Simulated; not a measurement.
# S2SbTl, r2SCAN with spin-orbit coupling: a self-consistent calculation at fixed positions

Program: an electronic-structure code (development build), plane waves with its own PAW datasets. The cell is a known structure type with other elements put in, at an estimated volume. It was generated, and needn't be a real material.

## Input

Lengths are in Å, energies in eV and positions fractional. Keys for the starting density, mixing and convergence are left out.

```yaml
crystal:
  lattice:
    - [2.032317, 3.520074, 0.0]
    - [-2.032317, 3.520074, 0.0]
    - [0.0, -2.346713, 7.135081]
  atoms:
    - { symbol: S, position: [0.243, 0.243, 0.729] }
    - { symbol: S, position: [0.757, 0.757, 0.271] }
    - { symbol: Sb, position: [0.5, 0.5, 0.5] }
    - { symbol: Tl, position: [0.0, 0.0, 0.0] }
kpoints:
  mp_grid: { grid: [5, 5, 3], shift: [0.0, 0.0, 0.0] }
magnetization:
  noncollinear: true
  spin_orbit: true
scf:
  occupations: { method: fermi_dirac }
hamiltonian:
  pseudopotentials: { kind: paw_fr }
  xc: r2scan
basis:
  ecutwfc: 500
```

## Result

- Free energy: -19726.2086 eV per cell, -4931.5521 eV per atom (its zero depends on the PAW datasets)
- Energy extrapolated to zero smearing: -19726.2067 eV per cell
- Valence electrons: 40
- k-points at the start of the run: 24
- Spin: spinor wavefunctions, with every site's spin moment under 0.01 μB

Electrons near each atom are the smooth valence density's integral over a sphere (radii in Å: S 1.32, Sb 1.40, Tl 1.40). The spheres may overlap, only waves up to 11 Å⁻¹ are summed, and the values aren't ionic charges.

| Atom | Electrons |
|---|---|
| S 1 | 5.20 |
| S 2 | 5.20 |
| Sb 3 | 12.76 |
| Tl 4 | 11.21 |

Long-wave Fourier components of the smooth valence density, as the integral over the cell of the density times exp(-iG·r), in electrons:

| h k l | d, Å | Re | Im |
|---|---|---|---|
| 0 0 1 | 7.135 | -3.26 | 0.00 |
| 0 0 2 | 3.567 | 11.5 | 0.00 |
| 1 0 0 | 3.473 | -1.52 | 0.00 |
| 0 1 0 | 3.473 | -1.52 | 0.00 |
| 1 1 -1 | 3.473 | -1.52 | 0.00 |
| 1 0 -1 | 3.344 | 11.0 | 0.00 |
| 0 1 -1 | 3.344 | 11.0 | 0.00 |
| 1 1 0 | 3.344 | 11.0 | 0.00 |
| 1 0 1 | 2.941 | 20.4 | 0.00 |
| 0 1 1 | 2.941 | 20.4 | 0.00 |
| 1 1 -2 | 2.941 | 20.4 | 0.00 |
| 1 0 -2 | 2.719 | -0.93 | 0.00 |
| 0 1 -2 | 2.719 | -0.93 | 0.00 |
| 1 1 1 | 2.719 | -0.93 | 0.00 |

This state isn't known to be the ground state.
